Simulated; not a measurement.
# YSi2Ru2, ωPBEh: a self-consistent calculation at fixed positions

Program: an electronic-structure code (development build), plane waves with its own PAW datasets. The cell is a known structure type with other elements put in, at an estimated volume. It was generated, and needn't be a real material.

## Input

Lengths are in Å, energies in eV and positions fractional. Keys for the starting density, mixing and convergence are left out.

```yaml
crystal:
  lattice:
    - [0.0, 4.011417, 0.0]
    - [4.011417, 0.0, 0.0]
    - [2.005709, 2.005709, -4.989585]
  atoms:
    - { symbol: "Y", position: [0.0, 0.0, 0.0] }
    - { symbol: Si, position: [0.378, 0.378, 0.244] }
    - { symbol: Si, position: [0.622, 0.622, 0.756] }
    - { symbol: Ru, position: [0.75, 0.25, 0.5] }
    - { symbol: Ru, position: [0.25, 0.75, 0.5] }
kpoints:
  mp_grid: { grid: [3, 3, 2], shift: [0, 0, 0] }
magnetization:
  spin_polarized: false
scf:
  occupations: { method: fermi_dirac, width: 0.0119 }
hamiltonian:
  pseudopotentials: { kind: paw }
  xc: wpbeh
basis:
  ecutwfc: 420
```

## Result

The hybrid ran on the mesh above. Its free energy and density were then corrected to a 5×5×4 mesh, by adding the change that a PBE run showed between the two meshes.

- Free energy: -16885.2340 eV per cell, -3377.0468 eV per atom (its zero depends on the PAW datasets)
- Valence electrons: 51
- k-points at the start of the run: 8
- Spin: not polarised

Electrons near each atom are the smooth valence density's integral over a sphere (radii in Å: Y 1.40, Si 1.40, Ru 1.40). The spheres may overlap, only waves up to 11 Å⁻¹ are summed, and the values aren't ionic charges.

| Atom | Electrons |
|---|---|
| Y 1 | 8.85 |
| Si 2 | 4.05 |
| Si 3 | 4.05 |
| Ru 4 | 15.54 |
| Ru 5 | 15.54 |

Long-wave Fourier components of the smooth valence density, as its integral over the cell times exp(-iG·r), in electrons:

| h k l | d, Å | Re | Im |
|---|---|---|---|
| 0 0 1 | 4.990 | -18.3 | 0.00 |
| 0 1 1 | 3.722 | 3.97 | 0.00 |
| 1 0 1 | 3.722 | 3.97 | 0.00 |
| 0 1 0 | 3.722 | 3.97 | 0.00 |
| 1 0 0 | 3.722 | 3.97 | 0.00 |
| 1 1 1 | 2.837 | -11.7 | 0.00 |
| 1 -1 0 | 2.837 | -11.6 | 0.00 |
| 0 1 2 | 2.561 | 5.09 | 0.00 |
| 1 0 2 | 2.561 | 5.09 | 0.00 |
| 0 1 -1 | 2.561 | 5.09 | 0.00 |
| 1 0 -1 | 2.561 | 5.09 | 0.00 |
| 0 0 2 | 2.495 | 18.7 | 0.00 |
| 1 1 2 | 2.466 | 19.6 | 0.00 |
| 1 -1 1 | 2.466 | 19.6 | 0.00 |

This state isn't known to be the ground state.
